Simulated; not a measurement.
# Pb2F6Sn, r2SCAN: a self-consistent calculation at fixed positions

Program: an electronic-structure code (development build), plane waves with its own PAW datasets. The cell is a known structure type with other elements put in, then strained and with its atoms displaced. It was generated, and needn't be a real material.

## Input

Lengths are in Å, energies in eV and positions fractional. Keys for the starting density, mixing and convergence are left out.

```yaml
crystal:
  lattice:
    - [5.633814, -0.003123, 0.005361]
    - [-2.819612, 4.947371, -0.005262]
    - [0.004412, -0.002453, 4.614741]
  atoms:
    - { symbol: Pb, position: [0.303292, 0.654491, 0.698996] }
    - { symbol: Pb, position: [0.675293, 0.34718, 0.335798] }
    - { symbol: F, position: [0.160715, 0.833043, 0.205705] }
    - { symbol: F, position: [0.158498, 0.27677, 0.193866] }
    - { symbol: F, position: [0.686775, 0.837734, 0.19903] }
    - { symbol: F, position: [0.879799, 0.126291, 0.774598] }
    - { symbol: F, position: [0.307384, 0.157288, 0.801069] }
    - { symbol: F, position: [0.855193, 0.694896, 0.766023] }
    - { symbol: Sn, position: [0.001629, 0.975754, 0.971424] }
kpoints:
  mp_grid: { grid: [4, 4, 4], shift: [0.5, 0.5, 0.5] }
magnetization:
  spin_polarized: false
scf:
  occupations: { method: gaussian, width: 0.2141 }
  lower_state_search: "off"
hamiltonian:
  pseudopotentials: { kind: paw }
  xc: r2scan
basis:
  ecutwfc: 500
```

## Result

- Free energy: -34733.2125 eV per cell, -3859.2458 eV per atom (its zero depends on the PAW datasets)
- Energy extrapolated to zero smearing: -34733.1739 eV per cell
- Valence electrons: 84
- k-points at the start of the run: 32
- Spin: not polarised

Electrons near each atom are the smooth valence density's integral over a sphere (radii in Å: Pb 1.40, F 0.96, Sn 1.40). The spheres may overlap, only waves up to 11 Å⁻¹ are summed, and the values aren't ionic charges.

| Atom | Electrons |
|---|---|
| Pb 1 | 11.82 |
| Pb 2 | 11.80 |
| F 3 | 6.85 |
| F 4 | 6.87 |
| F 5 | 6.82 |
| F 6 | 7.05 |
| F 7 | 6.96 |
| F 8 | 6.98 |
| Sn 9 | 16.30 |

Long-wave Fourier components of the smooth valence density, as its integral over the cell times exp(-iG·r), in electrons:

| h k l | d, Å | Re | Im |
|---|---|---|---|
| 0 1 0 | 4.946 | 10.0 | 2.45 |
| 1 -1 0 | 4.898 | 12.2 | -2.81 |
| 1 0 0 | 4.893 | 13.3 | -2.11 |
| 0 0 1 | 4.615 | 11.4 | 3.31 |
| 0 1 -1 | 3.376 | 20.5 | 0.45 |
| 0 1 1 | 3.372 | 10.2 | 3.56 |
| 1 -1 1 | 3.362 | 9.78 | 2.59 |
| 1 0 1 | 3.359 | 19.2 | 0.76 |
| 1 0 -1 | 3.355 | 6.78 | -7.52 |
| 1 -1 -1 | 3.355 | 20.8 | -1.46 |
| 1 -2 0 | 2.847 | 13.7 | 4.35 |
| 1 1 0 | 2.844 | 11.5 | 1.11 |
| 2 -1 0 | 2.817 | 12.4 | 2.09 |
| 0 2 0 | 2.473 | -12.7 | -0.20 |

This state isn't known to be the ground state.
